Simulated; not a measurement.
# Tb8Al4Sr2, PBE: a self-consistent calculation at fixed positions

Program: an electronic-structure code (development build), plane waves with its own PAW datasets. The cell is a known structure type with other elements put in, at an estimated volume. It was generated, and needn't be a real material.

## Input

Lengths are in Å, energies in eV and positions fractional. Keys for the starting density, mixing and convergence are left out.

```yaml
crystal:
  lattice:
    - [7.093892, 0.0, 0.0]
    - [0.0, 4.804209, 0.0]
    - [-1.774545, 0.0, 8.832597]
  atoms:
    - { symbol: Tb, position: [0.6377, 0.25, 0.0746] }
    - { symbol: Tb, position: [0.3623, 0.75, 0.9254] }
    - { symbol: Tb, position: [0.1361, 0.25, 0.0713] }
    - { symbol: Tb, position: [0.8639, 0.75, 0.9287] }
    - { symbol: Al, position: [0.3434, 0.25, 0.8882] }
    - { symbol: Al, position: [0.6566, 0.75, 0.1118] }
    - { symbol: Sr, position: [0.7309, 0.25, 0.4273] }
    - { symbol: Sr, position: [0.2691, 0.75, 0.5727] }
    - { symbol: Tb, position: [0.5472, 0.25, 0.6968] }
    - { symbol: Tb, position: [0.4528, 0.75, 0.3032] }
    - { symbol: Tb, position: [0.0612, 0.25, 0.6934] }
    - { symbol: Tb, position: [0.9388, 0.75, 0.3066] }
    - { symbol: Al, position: [0.8454, 0.25, 0.871] }
    - { symbol: Al, position: [0.1546, 0.75, 0.129] }
kpoints:
  mp_grid: { grid: [3, 4, 2], shift: [0.5, 0.5, 0.5] }
magnetization:
  spin_polarized: false
scf:
  occupations: { method: fermi_dirac }
  lower_state_search: "off"
hamiltonian:
  pseudopotentials: { kind: paw }
  xc: pbe
basis:
  ecutwfc: 420
```

## Result

- Free energy: -88724.7305 eV per cell, -6337.4807 eV per atom (its zero depends on the PAW datasets)
- Energy extrapolated to zero smearing: -88722.0636 eV per cell
- Valence electrons: 184
- k-points at the start of the run: 6
- Spin: not polarised

Electrons near each atom are the smooth valence density's integral over a sphere (radii in Å: Tb 1.40, Al 1.40, Sr 1.40). The spheres may overlap, only waves up to 11 Å⁻¹ are summed, and the values aren't ionic charges.

| Atom | Electrons |
|---|---|
| Tb 1 | 17.57 |
| Tb 2 | 17.57 |
| Tb 3 | 17.52 |
| Tb 4 | 17.52 |
| Al 5 | 3.32 |
| Al 6 | 3.32 |
| Sr 7 | 8.33 |
| Sr 8 | 8.33 |
| Tb 9 | 17.32 |
| Tb 10 | 17.32 |
| Tb 11 | 17.33 |
| Tb 12 | 17.33 |
| Al 13 | 3.18 |
| Al 14 | 3.18 |

Long-wave Fourier components of the smooth valence density, as its integral over the cell times exp(-iG·r), in electrons:

| h k l | d, Å | Re | Im |
|---|---|---|---|
| 0 0 1 | 8.833 | 31.3 | 0.00 |
| 1 0 0 | 6.955 | -2.70 | 0.00 |
| 1 0 -1 | 6.077 | -8.08 | 0.00 |
| 1 0 1 | 5.006 | 10.4 | 0.00 |
| 0 0 2 | 4.416 | -1.03 | 0.00 |
| 0 1 1 | 4.220 | 27.2 | 0.00 |
| 0 1 -1 | 4.220 | -27.2 | 0.00 |
| 1 0 -2 | 4.113 | 11.7 | 0.00 |
| 1 1 0 | 3.953 | 9.77 | 0.00 |
| 1 -1 0 | 3.953 | -9.77 | 0.00 |
| 1 1 -1 | 3.769 | -9.56 | 0.00 |
| 1 -1 -1 | 3.769 | 9.56 | 0.00 |
| 2 0 -1 | 3.478 | -16.2 | 0.00 |
| 2 0 0 | 3.478 | 20.2 | 0.00 |

This state isn't known to be the ground state.
